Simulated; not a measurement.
# Li2Br4Mn2, r2SCANh: a self-consistent calculation at fixed positions

Program: an electronic-structure code (development build), plane waves with its own PAW datasets. The cell is a known structure type with other elements put in, at an estimated volume. It was generated, and needn't be a real material.

## Input

Lengths are in Å, energies in eV and positions fractional. Keys for the starting density, mixing and convergence are left out.

```yaml
crystal:
  lattice:
    - [0.0, 3.963022, 0.0]
    - [6.865364, -1.981511, 0.0]
    - [0.0, 0.0, -6.950727]
  atoms:
    - { symbol: Li, position: [0.1029, 0.2058, 0.25] }
    - { symbol: Li, position: [0.8971, 0.7942, 0.75] }
    - { symbol: Br, position: [0.0, 0.0, 0.0] }
    - { symbol: Br, position: [0.0, 0.0, 0.5] }
    - { symbol: Br, position: [0.3038, 0.6076, 0.75] }
    - { symbol: Br, position: [0.6962, 0.3924, 0.25] }
    - { symbol: Mn, position: [0.6271, 0.2542, 0.75] }
    - { symbol: Mn, position: [0.3729, 0.7458, 0.25] }
kpoints:
  mp_grid: { grid: [3, 2, 2], shift: [0, 0, 0] }
magnetization:
  spin_polarized: false
scf:
  occupations: { method: gaussian, width: 0.2145 }
hamiltonian:
  pseudopotentials: { kind: paw }
  xc: r2scanh
basis:
  ecutwfc: 500
```

## Result

The hybrid ran on the mesh above. Its free energy and density were then corrected to a 5×3×3 mesh, by adding the change that an r2SCAN run showed between the two meshes.

- Free energy: -19385.1879 eV per cell, -2423.1485 eV per atom (its zero depends on the PAW datasets)
- Valence electrons: 64
- k-points at the start of the run: 8
- Spin: not polarised

Electrons near each atom are the smooth valence density's integral over a sphere (radii in Å: Li 1.40, Br 1.40, Mn 1.40). The spheres may overlap, only waves up to 11 Å⁻¹ are summed, and the values aren't ionic charges.

| Atom | Electrons |
|---|---|
| Li 1 | 3.38 |
| Li 2 | 3.38 |
| Br 3 | 6.18 |
| Br 4 | 6.18 |
| Br 5 | 6.13 |
| Br 6 | 6.13 |
| Mn 7 | 13.72 |
| Mn 8 | 13.72 |

Long-wave Fourier components of the smooth valence density, as its integral over the cell times exp(-iG·r), in electrons:

| h k l | d, Å | Re | Im |
|---|---|---|---|
| 0 1 0 | 6.865 | 3.28 | 0.00 |
| 0 1 1 | 4.884 | 14.6 | 0.00 |
| 0 1 -1 | 4.884 | -14.6 | 0.00 |
| 1 0 0 | 3.808 | -7.52 | 0.00 |
| 1 -1 0 | 3.808 | -7.64 | 0.00 |
| 0 0 2 | 3.475 | -26.4 | 0.00 |
| 0 2 0 | 3.433 | -17.0 | 0.00 |
| 1 0 1 | 3.339 | -11.6 | 0.00 |
| 1 0 -1 | 3.339 | 11.6 | 0.00 |
| 1 -1 1 | 3.339 | 11.6 | 0.00 |
| 1 -1 -1 | 3.339 | -11.6 | 0.00 |
| 0 1 2 | 3.101 | 10.4 | 0.00 |
| 0 1 -2 | 3.101 | 10.4 | 0.00 |
| 0 2 1 | 3.078 | 2.80 | 0.00 |

This state isn't known to be the ground state.
